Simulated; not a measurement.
# Ag4Se6Ge2, PBE: a self-consistent calculation at fixed positions

Program: an electronic-structure code (development build), plane waves with its own PAW datasets. The cell is a known structure type with other elements put in, then strained and with its atoms displaced. It was generated, and needn't be a real material.

## Input

Lengths are in Å, energies in eV and positions fractional. Keys for the starting density, mixing and convergence are left out.

```yaml
crystal:
  lattice:
    - [5.941301, 3.666708, -0.091819]
    - [5.975836, -3.724231, 0.18019]
    - [-0.047547, 0.243767, -6.451225]
  atoms:
    - { symbol: Ag, position: [0.985502, 0.313144, 0.033054] }
    - { symbol: Ag, position: [0.995705, 0.686499, 0.526708] }
    - { symbol: Ag, position: [0.700237, 0.970753, 0.015884] }
    - { symbol: Ag, position: [0.326481, 0.006395, 0.506667] }
    - { symbol: Se, position: [0.306641, 0.658647, 0.698835] }
    - { symbol: Se, position: [0.669808, 0.338828, 0.172873] }
    - { symbol: Se, position: [0.981331, 0.335474, 0.612305] }
    - { symbol: Se, position: [0.051717, 0.66216, 0.083611] }
    - { symbol: Se, position: [0.660018, 0.044425, 0.581281] }
    - { symbol: Se, position: [0.319485, 0.94688, 0.086254] }
    - { symbol: Ge, position: [0.410979, 0.627725, 0.052449] }
    - { symbol: Ge, position: [0.594853, 0.403705, 0.553919] }
kpoints:
  mp_grid: { grid: [3, 3, 3], shift: [0.0, 0.0, 0.0] }
magnetization:
  spin_polarized: false
scf:
  occupations: { method: fermi_dirac }
  lower_state_search: "off"
hamiltonian:
  pseudopotentials: { kind: paw }
  xc: pbe
basis:
  ecutwfc: 420
```

## Result

- Free energy: -71764.7423 eV per cell, -5980.3952 eV per atom (its zero depends on the PAW datasets)
- Energy extrapolated to zero smearing: -71764.7306 eV per cell
- Valence electrons: 200
- k-points at the start of the run: 14
- Spin: not polarised

Electrons near each atom are the smooth valence density's integral over a sphere (radii in Å: Ag 1.40, Se 1.40, Ge 1.40). The spheres may overlap, only waves up to 11 Å⁻¹ are summed, and the values aren't ionic charges.

| Atom | Electrons |
|---|---|
| Ag 1 | 18.17 |
| Ag 2 | 18.13 |
| Ag 3 | 18.00 |
| Ag 4 | 18.05 |
| Se 5 | 15.37 |
| Se 6 | 15.35 |
| Se 7 | 15.04 |
| Se 8 | 15.09 |
| Se 9 | 15.10 |
| Se 10 | 15.39 |
| Ge 11 | 13.60 |
| Ge 12 | 13.19 |

Long-wave Fourier components of the smooth valence density, as its integral over the cell times exp(-iG·r), in electrons:

| h k l | d, Å | Re | Im |
|---|---|---|---|
| 0 0 1 | 6.437 | 3.26 | 1.13 |
| 0 1 0 | 6.296 | -1.15 | 4.82 |
| 1 0 0 | 6.247 | 2.32 | -1.20 |
| 1 1 0 | 5.958 | 9.32 | -0.67 |
| 0 1 -1 | 4.670 | 2.41 | 8.90 |
| 1 0 1 | 4.613 | 8.12 | 4.66 |
| 1 1 -1 | 4.404 | 13.9 | -5.19 |
| 1 0 -1 | 4.364 | -2.56 | -0.34 |
| 0 1 1 | 4.349 | -4.58 | 2.86 |
| 1 1 1 | 4.342 | 1.09 | -9.22 |
| 1 -1 0 | 3.688 | -61.7 | 1.41 |
| 1 2 0 | 3.510 | -77.9 | 1.12 |
| 2 1 0 | 3.484 | -71.6 | -0.34 |
| 1 -1 1 | 3.308 | -23.7 | 32.2 |

This state isn't known to be the ground state.
